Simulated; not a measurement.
# O4Mo2, PBE: a self-consistent calculation at fixed positions

Program: an electronic-structure code (development build), plane waves with its own PAW datasets. The cell is a slab in vacuum. It was generated, and needn't be a real material.

## Input

Lengths are in Å, energies in eV and positions fractional. Keys for the starting density, mixing and convergence are left out.

```yaml
crystal:
  lattice:
    - [2.827485, 0.0, 0.0]
    - [0.092122, -6.879478, 0.0]
    - [0.0, 0.0, 11.624729]
  atoms:
    - { symbol: O, position: [0.000431, 0.393774, 0.050605] }
    - { symbol: O, position: [0.512207, 0.106888, 0.176539] }
    - { symbol: O, position: [0.97194, 0.782289, 0.056344] }
    - { symbol: O, position: [0.560304, 0.600567, 0.23837] }
    - { symbol: Mo, position: [0.997481, 0.108254, 0.062904] }
    - { symbol: Mo, position: [0.50501, 0.601192, 0.060913] }
kpoints:
  mp_grid: { grid: [6, 3, 1], shift: [0.5, 0.5, 0.0] }
magnetization:
  spin_polarized: false
scf:
  occupations: { method: fermi_dirac }
  lower_state_search: "off"
hamiltonian:
  pseudopotentials: { kind: paw }
  xc: pbe
basis:
  ecutwfc: 420
```

## Result

- Free energy: -12176.6302 eV per cell, -2029.4384 eV per atom (its zero depends on the PAW datasets)
- Energy extrapolated to zero smearing: -12176.5542 eV per cell
- Valence electrons: 52
- k-points at the start of the run: 9
- Spin: not polarised

Electrons near each atom are the smooth valence density's integral over a sphere (radii in Å: O 0.95, Mo 1.40). The spheres may overlap, only waves up to 11 Å⁻¹ are summed, and the values aren't ionic charges.

| Atom | Electrons |
|---|---|
| O 1 | 5.78 |
| O 2 | 5.60 |
| O 3 | 5.83 |
| O 4 | 5.31 |
| Mo 5 | 13.03 |
| Mo 6 | 13.38 |

Long-wave Fourier components of the smooth valence density, as the integral over the cell of the density times exp(-iG·r), in electrons:

| h k l | d, Å | Re | Im |
|---|---|---|---|
| 0 0 1 | 11.625 | 38.6 | -25.3 |
| 0 1 0 | 6.880 | -3.75 | 1.41 |
| 0 1 1 | 5.920 | -0.97 | 1.76 |
| 0 1 -1 | 5.920 | -2.53 | -1.49 |
| 0 0 2 | 5.812 | 16.1 | -28.4 |
| 0 1 2 | 4.440 | -2.18 | -0.81 |
| 0 1 -2 | 4.440 | 0.01 | 0.82 |
| 0 0 3 | 3.875 | 6.85 | -20.1 |
| 0 2 0 | 3.440 | 3.54 | -19.2 |
| 0 1 3 | 3.376 | -5.62 | 2.18 |
| 0 1 -3 | 3.376 | -3.88 | 3.57 |
| 0 2 1 | 3.298 | -11.1 | -13.9 |
| 0 2 -1 | 3.298 | 14.0 | -8.37 |
| 0 2 2 | 2.960 | -12.1 | -0.61 |

This state isn't known to be the ground state.
